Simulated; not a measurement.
# P8Sr2, a composed functional: a self-consistent calculation at fixed positions

Program: an electronic-structure code (development build), plane waves with its own PAW datasets. The cell is a crystal's, with a point defect. It was generated, and needn't be a real material.

## Input

Lengths are in Å, energies in eV and positions fractional. Keys for the starting density, mixing and convergence are left out.

```yaml
crystal:
  lattice:
    - [5.63932, 0.122572, 0.001189]
    - [2.691506, -6.090969, -0.022494]
    - [2.24461, 0.025747, -6.048153]
  atoms:
    - { symbol: P, position: [0.500329, 0.581592, 0.826931] }
    - { symbol: P, position: [0.900427, 0.559852, 0.672963] }
    - { symbol: P, position: [0.513623, 0.406866, 0.154859] }
    - { symbol: Sr, position: [0.067062, 0.435296, 0.293516] }
    - { symbol: Sr, position: [0.070539, 0.87821, 0.748306] }
    - { symbol: P, position: [0.891684, 0.131478, 0.263476] }
    - { symbol: P, position: [0.410291, 0.816718, 0.364196] }
    - { symbol: P, position: [0.801746, 0.81805, 0.193259] }
    - { symbol: P, position: [0.667632, 0.177215, 0.665806] }
    - { symbol: P, position: [0.233592, 0.196065, 0.823913] }
kpoints:
  mp_grid: { grid: [4, 3, 3], shift: [0.5, 0.0, 0.0] }
magnetization:
  spin_polarized: false
scf:
  occupations: { method: fermi_dirac }
  lower_state_search: "off"
hamiltonian:
  pseudopotentials: { kind: paw }
  xc: { exchange: r2scan, correlation: pbesol }
basis:
  ecutwfc: 500
```

## Result

- Free energy: -13211.4317 eV per cell, -1321.1432 eV per atom (its zero depends on the PAW datasets)
- Energy extrapolated to zero smearing: -13211.3499 eV per cell
- Valence electrons: 60
- k-points at the start of the run: 18
- Spin: not polarised

Electrons near each atom are the smooth valence density's integral over a sphere (radii in Å: P 1.39, Sr 1.40). The spheres may overlap, only waves up to 11 Å⁻¹ are summed, and the values aren't ionic charges.

| Atom | Electrons |
|---|---|
| P 1 | 4.71 |
| P 2 | 4.77 |
| P 3 | 4.64 |
| Sr 4 | 8.63 |
| Sr 5 | 8.46 |
| P 6 | 4.40 |
| P 7 | 4.54 |
| P 8 | 4.74 |
| P 9 | 4.53 |
| P 10 | 4.37 |

Long-wave Fourier components of the smooth valence density, as its integral over the cell times exp(-iG·r), in electrons:

| h k l | d, Å | Re | Im |
|---|---|---|---|
| 0 1 0 | 6.148 | -3.00 | 0.71 |
| 0 0 1 | 6.048 | -1.84 | 0.43 |
| 1 0 0 | 4.931 | 8.56 | -0.65 |
| 1 1 0 | 4.781 | 2.20 | 1.33 |
| 1 0 1 | 4.618 | -0.63 | -0.86 |
| 1 1 1 | 4.512 | 1.88 | 9.54 |
| 0 1 1 | 4.328 | -3.83 | 5.06 |
| 0 1 -1 | 4.295 | 2.94 | -6.59 |
| 1 0 -1 | 3.333 | -4.21 | -0.44 |
| 1 -1 0 | 3.307 | 1.14 | -0.34 |
| 1 1 -1 | 3.278 | 2.28 | -5.69 |
| 1 -1 1 | 3.201 | 18.2 | 2.19 |
| 1 2 0 | 3.174 | 8.64 | 4.07 |
| 1 2 1 | 3.097 | -15.2 | -0.48 |

This state isn't known to be the ground state.
